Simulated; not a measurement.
# YO6K2Nb, PBE: a self-consistent calculation at fixed positions

Program: an electronic-structure code (development build), plane waves with its own PAW datasets. The cell is a known structure type with other elements put in, then strained and with its atoms displaced. It was generated, and needn't be a real material.

## Input

Lengths are in Å, energies in eV and positions fractional. Keys for the starting density, mixing and convergence are left out.

```yaml
crystal:
  lattice:
    - [-0.059357, 4.193041, 4.310521]
    - [4.292097, -0.097018, 4.348182]
    - [4.268344, 4.206949, -0.073265]
  atoms:
    - { symbol: "Y", position: [0.988505, 0.997923, 0.001539] }
    - { symbol: O, position: [0.711568, 0.255691, 0.314691] }
    - { symbol: O, position: [0.292956, 0.75133, 0.240163] }
    - { symbol: O, position: [0.291895, 0.70102, 0.732767] }
    - { symbol: O, position: [0.734603, 0.270495, 0.744309] }
    - { symbol: O, position: [0.305229, 0.28826, 0.714816] }
    - { symbol: O, position: [0.702098, 0.772319, 0.298661] }
    - { symbol: K, position: [0.222956, 0.264076, 0.236841] }
    - { symbol: K, position: [0.743148, 0.747263, 0.753205] }
    - { symbol: Nb, position: [0.537732, 0.510254, 0.473105] }
kpoints:
  mp_grid: { grid: [4, 4, 4], shift: [0.5, 0.5, 0.5] }
magnetization:
  spin_polarized: false
scf:
  occupations: { method: fermi_dirac }
  lower_state_search: "off"
hamiltonian:
  pseudopotentials: { kind: paw }
  xc: pbe
basis:
  ecutwfc: 420
```

## Result

- Free energy: -14887.5807 eV per cell, -1488.7581 eV per atom (its zero depends on the PAW datasets)
- Energy extrapolated to zero smearing: -14887.4377 eV per cell
- Valence electrons: 78
- k-points at the start of the run: 32
- Spin: not polarised

Electrons near each atom are the smooth valence density's integral over a sphere (radii in Å: Y 1.40, O 0.95, K 1.40, Nb 1.40). The spheres may overlap, only waves up to 11 Å⁻¹ are summed, and the values aren't ionic charges.

| Atom | Electrons |
|---|---|
| Y 1 | 8.87 |
| O 2 | 5.72 |
| O 3 | 5.60 |
| O 4 | 5.59 |
| O 5 | 5.65 |
| O 6 | 5.53 |
| O 7 | 5.70 |
| K 8 | 7.84 |
| K 9 | 7.85 |
| Nb 10 | 12.48 |

Long-wave Fourier components of the smooth valence density, as its integral over the cell times exp(-iG·r), in electrons:

| h k l | d, Å | Re | Im |
|---|---|---|---|
| 0 1 0 | 5.035 | -5.61 | 0.69 |
| 0 0 1 | 4.997 | -6.50 | -1.19 |
| 1 0 0 | 4.976 | -9.01 | 3.27 |
| 1 1 1 | 4.885 | -6.88 | 2.27 |
| 1 1 0 | 4.365 | 14.1 | -1.18 |
| 0 1 1 | 4.309 | 14.1 | -1.50 |
| 1 0 1 | 4.247 | 13.7 | -3.91 |
| 0 1 -1 | 3.084 | 13.3 | 2.79 |
| 1 0 -1 | 3.080 | 15.3 | -4.04 |
| 1 -1 0 | 3.055 | 13.6 | 3.45 |
| 1 2 1 | 3.053 | 14.5 | 1.19 |
| 2 1 1 | 3.005 | 13.8 | 4.05 |
| 1 1 2 | 2.996 | 13.3 | 1.25 |
| 1 1 -1 | 2.643 | 2.30 | 1.19 |

This state isn't known to be the ground state.
